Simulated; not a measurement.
# NTh, a composed functional: a self-consistent calculation at fixed positions

Program: an electronic-structure code (development build), plane waves with its own PAW datasets. The cell is a known structure type with other elements put in, at an estimated volume. It was generated, and needn't be a real material.

## Input

Lengths are in Å, energies in eV and positions fractional. Keys for the starting density, mixing and convergence are left out.

```yaml
crystal:
  lattice:
    - [0.0, 2.587913, 2.587913]
    - [2.587913, 0.0, 2.587913]
    - [2.587913, 2.587913, 0.0]
  atoms:
    - { symbol: "N", position: [0.5, 0.5, 0.5] }
    - { symbol: Th, position: [0.0, 0.0, 0.0] }
kpoints:
  mp_grid: { grid: [6, 6, 6], shift: [0.0, 0.0, 0.0] }
magnetization:
  spin_polarized: false
scf:
  occupations: { method: fermi_dirac, width: 0.1106 }
  lower_state_search: "off"
hamiltonian:
  pseudopotentials: { kind: paw }
  xc:
    exchange: { pbe: { weight: 1.0, kappa: 0.667, mu: 0.1987 } }
    correlation: pbe
basis:
  ecutwfc: 420
```

## Result

- Free energy: -13571.8625 eV per cell, -6785.9312 eV per atom (its zero depends on the PAW datasets)
- Energy extrapolated to zero smearing: -13571.8530 eV per cell
- Valence electrons: 17
- k-points at the start of the run: 16
- Spin: not polarised

Electrons near each atom are the smooth valence density's integral over a sphere (radii in Å: N 1.02, Th 1.40). The spheres may overlap, only waves up to 11 Å⁻¹ are summed, and the values aren't ionic charges.

| Atom | Electrons |
|---|---|
| N 1 | 4.82 |
| Th 2 | 8.65 |

Long-wave Fourier components of the smooth valence density, as its integral over the cell times exp(-iG·r), in electrons:

| h k l | d, Å | Re | Im |
|---|---|---|---|
| 0 0 1 | 2.988 | 0.36 | 0.00 |
| 0 1 0 | 2.988 | 0.36 | 0.00 |
| 1 0 0 | 2.988 | 0.36 | 0.00 |
| 1 1 1 | 2.988 | 0.36 | 0.00 |
| 0 1 1 | 2.588 | 5.73 | 0.00 |
| 1 0 1 | 2.588 | 5.73 | 0.00 |
| 1 1 0 | 2.588 | 5.73 | 0.00 |
| 1 2 1 | 1.830 | 2.25 | 0.00 |
| 2 1 1 | 1.830 | 2.25 | 0.00 |
| 0 1 -1 | 1.830 | 2.25 | 0.00 |
| 1 0 -1 | 1.830 | 2.25 | 0.00 |
| 1 1 2 | 1.830 | 2.25 | 0.00 |
| 1 -1 0 | 1.830 | 2.25 | 0.00 |
| 0 1 2 | 1.561 | -1.16 | 0.00 |

This state isn't known to be the ground state.
